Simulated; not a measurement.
# Al3B2Nd2, r2SCAN: a self-consistent calculation at fixed positions

Program: an electronic-structure code (development build), plane waves with its own PAW datasets. The cell is a known structure type with other elements put in, at an estimated volume. It was generated, and needn't be a real material.

## Input

Lengths are in Å, energies in eV and positions fractional. Keys for the starting density, mixing and convergence are left out.

```yaml
crystal:
  lattice:
    - [0.0, 3.8700066, 0.0]
    - [4.86335669, -1.9350038, 0.0]
    - [1.18700418, 0.0, -6.21424254]
  atoms:
    - { symbol: Al, position: [0.3058, 0.6116, 0.8655] }
    - { symbol: Al, position: [0.6942, 0.3884, 0.1345] }
    - { symbol: B, position: [0.0933, 0.1866, 0.3609] }
    - { symbol: B, position: [0.9067, 0.8134, 0.6391] }
    - { symbol: Al, position: [0.0, 0.0, 0.0] }
    - { symbol: Nd, position: [0.6195, 0.239, 0.6774], spin: 3.0 }
    - { symbol: Nd, position: [0.3805, 0.761, 0.3226], spin: 3.0 }
kpoints:
  mp_grid: { grid: [5, 4, 3], shift: [0.5, 0.0, 0.5] }
magnetization:
  spin_polarized: true
scf:
  occupations: { method: fermi_dirac }
hamiltonian:
  pseudopotentials: { kind: paw }
  xc: r2scan
basis:
  ecutwfc: 500
```

## Result

- Free energy: -16625.3839 eV per cell, -2375.0548 eV per atom (its zero depends on the PAW datasets)
- Energy extrapolated to zero smearing: -16625.3239 eV per cell
- Valence electrons: 43
- k-points at the start of the run: 31
- Spin: collinear
- Total spin moment of the cell: about 6.6 μB

Electrons near each atom are the smooth valence density's integral over a sphere (radii in Å: Al 1.40, B 1.15, Nd 1.40). The spheres may overlap, only waves up to 11 Å⁻¹ are summed, and the values aren't ionic charges. The spin moments are the program's own, from other spheres that don't overlap.

| Atom | Electrons | Spin moment, μB |
|---|---|---|
| Al 1 | 2.22 | 0.00 |
| Al 2 | 2.22 | 0.00 |
| B 3 | 2.52 | 0.00 |
| B 4 | 2.52 | 0.00 |
| Al 5 | 2.22 | 0.00 |
| Nd 6 | 11.69 | 3.03 |
| Nd 7 | 11.69 | 3.03 |

Long-wave Fourier components of the smooth valence density, as its integral over the cell times exp(-iG·r), in electrons:

| h k l | d, Å | Re | Im |
|---|---|---|---|
| 0 0 1 | 6.214 | -8.41 | 0.00 |
| 0 1 0 | 4.777 | 2.33 | 0.00 |
| 0 1 1 | 4.186 | 10.7 | 0.00 |
| 1 0 0 | 3.587 | -8.44 | 0.00 |
| 1 -1 0 | 3.587 | -8.45 | 0.00 |
| 0 1 -1 | 3.485 | -12.0 | 0.00 |
| 1 -1 -1 | 3.206 | -5.80 | 0.00 |
| 1 0 1 | 3.206 | -5.81 | 0.00 |
| 0 0 2 | 3.107 | -8.50 | 0.00 |
| 1 -1 1 | 3.016 | 11.5 | 0.00 |
| 1 0 -1 | 3.016 | 11.5 | 0.00 |
| 0 1 2 | 2.862 | -7.98 | 0.00 |
| 1 1 0 | 2.459 | 5.92 | 0.00 |
| 1 -2 0 | 2.459 | 5.93 | 0.00 |

This state isn't known to be the ground state. An open f shell has many self-consistent states, and a run often ends in a higher one.
